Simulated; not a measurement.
# Zr4S6Li2Rb2, r2SCAN: a self-consistent calculation at fixed positions

Program: an electronic-structure code (development build), plane waves with its own PAW datasets. The cell is a stack of two films. It was generated, and needn't be a real material.

## Input

Lengths are in Å, energies in eV and positions fractional. Keys for the starting density, mixing and convergence are left out.

```yaml
crystal:
  lattice:
    - [3.962712, -0.02423, 0.009798]
    - [-0.041219, 6.644792, 0.128359]
    - [0.029022, 0.223503, 11.625698]
  atoms:
    - { symbol: Zr, position: [0.828845, 0.160771, 0.046178] }
    - { symbol: Zr, position: [0.799736, 0.180818, 0.311572] }
    - { symbol: Zr, position: [0.318071, 0.782969, 0.192305] }
    - { symbol: Zr, position: [0.296589, 0.80222, 0.436296] }
    - { symbol: S, position: [0.826425, 0.656938, 0.061756] }
    - { symbol: S, position: [0.852431, 0.681811, 0.314212] }
    - { symbol: S, position: [0.334205, 0.275775, 0.173869] }
    - { symbol: S, position: [0.278698, 0.30287, 0.431934] }
    - { symbol: Li, position: [0.753039, 0.887263, 0.874294] }
    - { symbol: Li, position: [0.268395, 0.866496, 0.649634] }
    - { symbol: S, position: [0.263265, 0.051865, 0.848701] }
    - { symbol: S, position: [0.750558, 0.678443, 0.635042] }
    - { symbol: Rb, position: [0.242181, 0.563413, 0.852833] }
    - { symbol: Rb, position: [0.748928, 0.184814, 0.637806] }
kpoints:
  mp_grid: { grid: [5, 3, 2], shift: [0.0, 0.0, 0.5] }
magnetization:
  spin_polarized: false
scf:
  occupations: { method: fermi_dirac, width: 0.0953 }
  lower_state_search: "off"
hamiltonian:
  pseudopotentials: { kind: paw }
  xc: r2scan
basis:
  ecutwfc: 500
```

## Result

- Free energy: -29195.3033 eV per cell, -2085.3788 eV per atom (its zero depends on the PAW datasets)
- Energy extrapolated to zero smearing: -29195.1997 eV per cell
- Valence electrons: 108
- k-points at the start of the run: 15
- Spin: not polarised

Electrons near each atom are the smooth valence density's integral over a sphere (radii in Å: Zr 1.40, S 1.32, Li 1.40, Rb 1.40). The spheres may overlap, only waves up to 11 Å⁻¹ are summed, and the values aren't ionic charges.

| Atom | Electrons |
|---|---|
| Zr 1 | 9.90 |
| Zr 2 | 9.99 |
| Zr 3 | 10.08 |
| Zr 4 | 10.03 |
| S 5 | 5.38 |
| S 6 | 5.61 |
| S 7 | 5.49 |
| S 8 | 5.40 |
| Li 9 | 3.06 |
| Li 10 | 3.03 |
| S 11 | 5.38 |
| S 12 | 5.33 |
| Rb 13 | 7.52 |
| Rb 14 | 7.53 |

Long-wave Fourier components of the smooth valence density, as its integral over the cell times exp(-iG·r), in electrons:

| h k l | d, Å | Re | Im |
|---|---|---|---|
| 0 0 1 | 11.619 | 0.07 | -17.2 |
| 0 1 0 | 6.641 | 10.1 | 3.57 |
| 0 1 1 | 5.864 | -1.19 | -5.72 |
| 0 0 2 | 5.809 | -4.91 | 1.43 |
| 0 1 -1 | 5.672 | 0.05 | -1.10 |
| 0 1 2 | 4.458 | -1.87 | -2.73 |
| 0 1 -2 | 4.291 | 2.18 | -0.87 |
| 1 0 0 | 3.962 | 1.79 | -0.88 |
| 0 0 3 | 3.873 | 2.19 | -1.43 |
| 1 0 1 | 3.756 | 3.52 | 2.40 |
| 1 0 -1 | 3.744 | 4.46 | 3.16 |
| 1 -1 0 | 3.421 | -15.4 | 7.35 |
| 0 1 3 | 3.403 | 2.12 | -10.7 |
| 1 1 0 | 3.384 | 14.5 | -0.46 |

This state isn't known to be the ground state.
